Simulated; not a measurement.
# Sn2S2Ni3, r2SCAN: a self-consistent calculation at fixed positions

Program: an electronic-structure code (development build), plane waves with its own PAW datasets. The cell matches entry 1539799 of the Crystallography Open Database, at 1.012 times its volume per atom.

## Input

Lengths are in Å, energies in eV and positions fractional. Keys for the starting density, mixing and convergence are left out.

```yaml
crystal:
  lattice:
    - [2.74298858, 1.58366426, 4.41636222]
    - [-2.74298858, 1.58366426, 4.41636222]
    - [0.0, -3.16732852, 4.41636222]
  atoms:
    - { symbol: Sn, position: [0.5, 0.5, 0.5] }
    - { symbol: S, position: [0.2178, 0.2178, 0.2178] }
    - { symbol: S, position: [0.7822, 0.7822, 0.7822] }
    - { symbol: Ni, position: [0.5, 0.5, 0.0] }
    - { symbol: Ni, position: [0.0, 0.5, 0.5] }
    - { symbol: Ni, position: [0.5, 0.0, 0.5] }
    - { symbol: Sn, position: [0.0, 0.0, 0.0] }
kpoints:
  mp_grid: { grid: [4, 4, 4], shift: [0.0, 0.0, 0.0] }
magnetization:
  spin_polarized: false
scf:
  occupations: { method: fermi_dirac }
  lower_state_search: "off"
hamiltonian:
  pseudopotentials: { kind: paw }
  xc: r2scan
basis:
  ecutwfc: 500
```

## Result

- Free energy: -31427.4873 eV per cell, -4489.6410 eV per atom (its zero depends on the PAW datasets)
- Energy extrapolated to zero smearing: -31427.4218 eV per cell
- Valence electrons: 94
- k-points at the start of the run: 13
- Spin: not polarised

Electrons near each atom are the smooth valence density's integral over a sphere (radii in Å: Sn 1.40, S 1.32, Ni 1.38). The spheres may overlap, only waves up to 11 Å⁻¹ are summed, and the values aren't ionic charges.

| Atom | Electrons |
|---|---|
| Sn 1 | 12.21 |
| S 2 | 5.53 |
| S 3 | 5.53 |
| Ni 4 | 18.01 |
| Ni 5 | 18.01 |
| Ni 6 | 18.01 |
| Sn 7 | 12.21 |

Long-wave Fourier components of the smooth valence density, as its integral over the cell times exp(-iG·r), in electrons:

| h k l | d, Å | Re | Im |
|---|---|---|---|
| 0 1 0 | 4.472 | -14.1 | 0.00 |
| 0 0 1 | 4.472 | -14.1 | 0.00 |
| 1 0 0 | 4.472 | -14.1 | 0.00 |
| 1 1 1 | 4.416 | 42.4 | 0.00 |
| 0 1 1 | 3.861 | -2.23 | 0.00 |
| 1 0 1 | 3.861 | -2.23 | 0.00 |
| 1 1 0 | 3.861 | -2.23 | 0.00 |
| 0 1 -1 | 2.743 | 6.26 | 0.00 |
| 1 0 -1 | 2.743 | 6.26 | 0.00 |
| 1 -1 0 | 2.743 | 6.26 | 0.00 |
| 1 2 1 | 2.717 | 4.81 | 0.00 |
| 1 1 2 | 2.717 | 4.81 | 0.00 |
| 2 1 1 | 2.717 | 4.81 | 0.00 |
| 1 1 -1 | 2.338 | 35.9 | 0.00 |

This state isn't known to be the ground state.
